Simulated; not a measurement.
# Mn2GdIn, a composed functional: a self-consistent calculation at fixed positions

Program: an electronic-structure code (development build), plane waves with its own PAW datasets. The cell is a known structure type with other elements put in, then strained and with its atoms displaced. It was generated, and needn't be a real material.

## Input

Lengths are in Å, energies in eV and positions fractional. Keys for the starting density, mixing and convergence are left out.

```yaml
crystal:
  lattice:
    - [-0.005475, 3.335239, 3.399341]
    - [3.312884, 0.027009, 3.366857]
    - [3.356964, 3.346834, -0.017071]
  atoms:
    - { symbol: Mn, position: [0.266479, 0.310936, 0.166563] }
    - { symbol: Mn, position: [0.748658, 0.779476, 0.698934] }
    - { symbol: Gd, position: [0.933636, 0.066887, 0.982266] }
    - { symbol: In, position: [0.445526, 0.558026, 0.488321] }
kpoints:
  mp_grid: { grid: [5, 5, 5], shift: [0.0, 0.0, 0.5] }
magnetization:
  spin_polarized: false
scf:
  occupations: { method: gaussian, width: 0.1217 }
  lower_state_search: standard
hamiltonian:
  pseudopotentials: { kind: paw }
  xc: { exchange: r2scan, correlation: pbesol }
basis:
  ecutwfc: 500
```

## Result

- Free energy: -22781.9026 eV per cell, -5695.4757 eV per atom (its zero depends on the PAW datasets)
- Energy extrapolated to zero smearing: -22781.8550 eV per cell
- Valence electrons: 61
- k-points at the start of the run: 63
- Spin: not polarised

Electrons near each atom are the smooth valence density's integral over a sphere (radii in Å: Mn 1.40, Gd 1.40, In 1.40). The spheres may overlap, only waves up to 11 Å⁻¹ are summed, and the values aren't ionic charges.

| Atom | Electrons |
|---|---|
| Mn 1 | 14.36 |
| Mn 2 | 14.33 |
| Gd 3 | 16.07 |
| In 4 | 11.62 |

Long-wave Fourier components of the smooth valence density, as its integral over the cell times exp(-iG·r), in electrons:

| h k l | d, Å | Re | Im |
|---|---|---|---|
| 0 0 1 | 3.898 | 5.69 | 1.73 |
| 1 0 0 | 3.880 | 1.59 | 2.14 |
| 1 1 1 | 3.872 | 4.71 | 1.02 |
| 0 1 0 | 3.831 | 0.70 | -1.22 |
| 1 1 0 | 3.391 | -0.91 | 7.00 |
| 0 1 1 | 3.337 | -3.10 | -8.97 |
| 1 0 1 | 3.327 | -3.16 | 1.00 |
| 1 0 -1 | 2.396 | 29.3 | -3.80 |
| 2 1 1 | 2.381 | 30.1 | 7.19 |
| 1 1 2 | 2.370 | 29.2 | 11.1 |
| 0 1 -1 | 2.369 | 25.5 | -17.8 |
| 1 2 1 | 2.361 | 30.4 | -7.64 |
| 1 -1 0 | 2.343 | 26.7 | 13.9 |
| 2 1 0 | 2.047 | 4.54 | -0.03 |

This state isn't known to be the ground state.
